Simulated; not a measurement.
# CuRuO2, a composed functional: a self-consistent calculation at fixed positions

Program: an electronic-structure code (development build), plane waves with its own PAW datasets. The cell is a known structure type with other elements put in, at an estimated volume. It was generated, and needn't be a real material.

## Input

Lengths are in Å, energies in eV and positions fractional. Keys for the starting density, mixing and convergence are left out.

```yaml
crystal:
  lattice:
    - [0.0, 2.923385, 0.0]
    - [2.80276, -1.461693, 0.0]
    - [1.507013, 0.0, -5.785495]
  atoms:
    - { symbol: Cu, position: [0.5, 0.0, 0.5], spin: 1.0 }
    - { symbol: Ru, position: [0.0, 0.0, 0.0], spin: 2.0 }
    - { symbol: O, position: [0.416, 0.832, 0.857] }
    - { symbol: O, position: [0.584, 0.168, 0.143] }
kpoints:
  mp_grid: { grid: [7, 7, 3], shift: [0, 0, 0] }
magnetization:
  spin_polarized: true
scf:
  occupations: { method: gaussian, width: 0.0443 }
hamiltonian:
  pseudopotentials: { kind: paw }
  xc: { exchange: pbe, correlation: pbe, exx: { coeff: 0.245 } }
basis:
  ecutwfc: 420
```

## Result

- Free energy: -13633.6552 eV per cell, -3408.4138 eV per atom (its zero depends on the PAW datasets)
- Energy extrapolated to zero smearing: -13633.6552 eV per cell
- Valence electrons: 47
- k-points at the start of the run: 44
- Spin: collinear
- Total spin moment of the cell: about 1.0 μB

Electrons near each atom are the smooth valence density's integral over a sphere (radii in Å: Cu 1.40, Ru 1.40, O 0.95). The spheres may overlap, only waves up to 11 Å⁻¹ are summed, and the values aren't ionic charges. The spin moments are the program's own, from other spheres that don't overlap.

| Atom | Electrons | Spin moment, μB |
|---|---|---|
| Cu 1 | 18.31 | 0.01 |
| Ru 2 | 16.75 | 0.54 |
| O 3 | 5.97 | 0.05 |
| O 4 | 5.97 | 0.05 |

Long-wave Fourier components of the smooth valence density, as its integral over the cell times exp(-iG·r), in electrons:

| h k l | d, Å | Re | Im |
|---|---|---|---|
| 0 0 1 | 5.785 | 3.14 | 0.00 |
| 0 0 2 | 2.893 | 21.6 | 0.00 |
| 0 1 1 | 2.735 | -8.31 | 0.00 |
| 0 1 0 | 2.712 | 26.7 | 0.00 |
| 1 -1 0 | 2.574 | -12.1 | 0.00 |
| 1 0 0 | 2.574 | -12.2 | 0.00 |
| 1 -1 -1 | 2.463 | 20.0 | 0.00 |
| 1 0 1 | 2.463 | 20.0 | 0.00 |
| 0 1 2 | 2.287 | 12.9 | 0.00 |
| 1 0 -1 | 2.253 | 13.0 | 0.00 |
| 1 -1 1 | 2.253 | 13.0 | 0.00 |
| 0 1 -1 | 2.248 | 1.32 | 0.00 |
| 1 0 2 | 2.048 | -1.40 | 0.00 |
| 1 -1 -2 | 2.048 | -1.36 | 0.00 |

This state isn't known to be the ground state.
